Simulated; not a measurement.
# La2Pd4Lu2Si2Al, PBE: a self-consistent calculation at fixed positions

Program: an electronic-structure code (development build), plane waves with its own PAW datasets. The cell is a stack of two films. It was generated, and needn't be a real material.

## Input

Lengths are in Å, energies in eV and positions fractional. Keys for the starting density, mixing and convergence are left out.

```yaml
crystal:
  lattice:
    - [4.119651, 0.015932, -0.015577]
    - [2.080111, 5.219592, -0.046699]
    - [-0.050388, -0.098851, 13.538884]
  atoms:
    - { symbol: La, position: [0.379939, 0.994287, 0.139764] }
    - { symbol: La, position: [0.234017, 0.280023, 0.447142] }
    - { symbol: Pd, position: [0.686093, 0.46924, 0.061195] }
    - { symbol: Pd, position: [0.472532, 0.763747, 0.377474] }
    - { symbol: Pd, position: [0.13297, 0.565984, 0.23294] }
    - { symbol: Pd, position: [0.937464, 0.887779, 0.536342] }
    - { symbol: Lu, position: [0.528007, 0.35827, 0.715918] }
    - { symbol: Lu, position: [0.193107, 0.120475, 0.915776] }
    - { symbol: Si, position: [0.384921, 0.616241, 0.913944] }
    - { symbol: Si, position: [0.27337, 0.948635, 0.726778] }
    - { symbol: Al, position: [0.870465, 0.733596, 0.813388] }
kpoints:
  mp_grid: { grid: [5, 4, 2], shift: [0.5, 0.5, 0.0] }
magnetization:
  spin_polarized: false
scf:
  occupations: { method: fermi_dirac }
  lower_state_search: "off"
hamiltonian:
  pseudopotentials: { kind: paw }
  xc: pbe
basis:
  ecutwfc: 420
```

## Result

- Free energy: -71667.7412 eV per cell, -6515.2492 eV per atom (its zero depends on the PAW datasets)
- Energy extrapolated to zero smearing: -71667.6095 eV per cell
- Valence electrons: 155
- k-points at the start of the run: 20
- Spin: not polarised

Electrons near each atom are the smooth valence density's integral over a sphere (radii in Å: La 1.40, Pd 1.40, Lu 1.40, Si 1.40, Al 1.40). The spheres may overlap, only waves up to 11 Å⁻¹ are summed, and the values aren't ionic charges.

| Atom | Electrons |
|---|---|
| La 1 | 8.16 |
| La 2 | 8.13 |
| Pd 3 | 17.25 |
| Pd 4 | 17.09 |
| Pd 5 | 17.06 |
| Pd 6 | 17.03 |
| Lu 7 | 22.77 |
| Lu 8 | 22.95 |
| Si 9 | 3.50 |
| Si 10 | 3.25 |
| Al 11 | 2.18 |

Long-wave Fourier components of the smooth valence density, as its integral over the cell times exp(-iG·r), in electrons:

| h k l | d, Å | Re | Im |
|---|---|---|---|
| 0 0 1 | 13.537 | 4.89 | 0.70 |
| 0 0 2 | 6.769 | 3.60 | 5.00 |
| 0 1 0 | 5.211 | -7.67 | -5.29 |
| 0 1 -1 | 4.887 | -39.3 | -35.1 |
| 0 1 1 | 4.839 | 23.6 | -10.7 |
| 0 0 3 | 4.513 | 1.83 | -6.09 |
| 0 1 -2 | 4.159 | 30.0 | -15.2 |
| 0 1 2 | 4.100 | 23.2 | 21.2 |
| 1 1 0 | 3.841 | 9.65 | -9.70 |
| 1 0 0 | 3.821 | -13.6 | -21.1 |
| 1 1 -1 | 3.707 | 2.53 | -48.6 |
| 1 1 1 | 3.683 | -14.3 | -13.8 |
| 1 0 -1 | 3.679 | 4.58 | 0.46 |
| 1 0 1 | 3.676 | -5.66 | -14.3 |

This state isn't known to be the ground state.
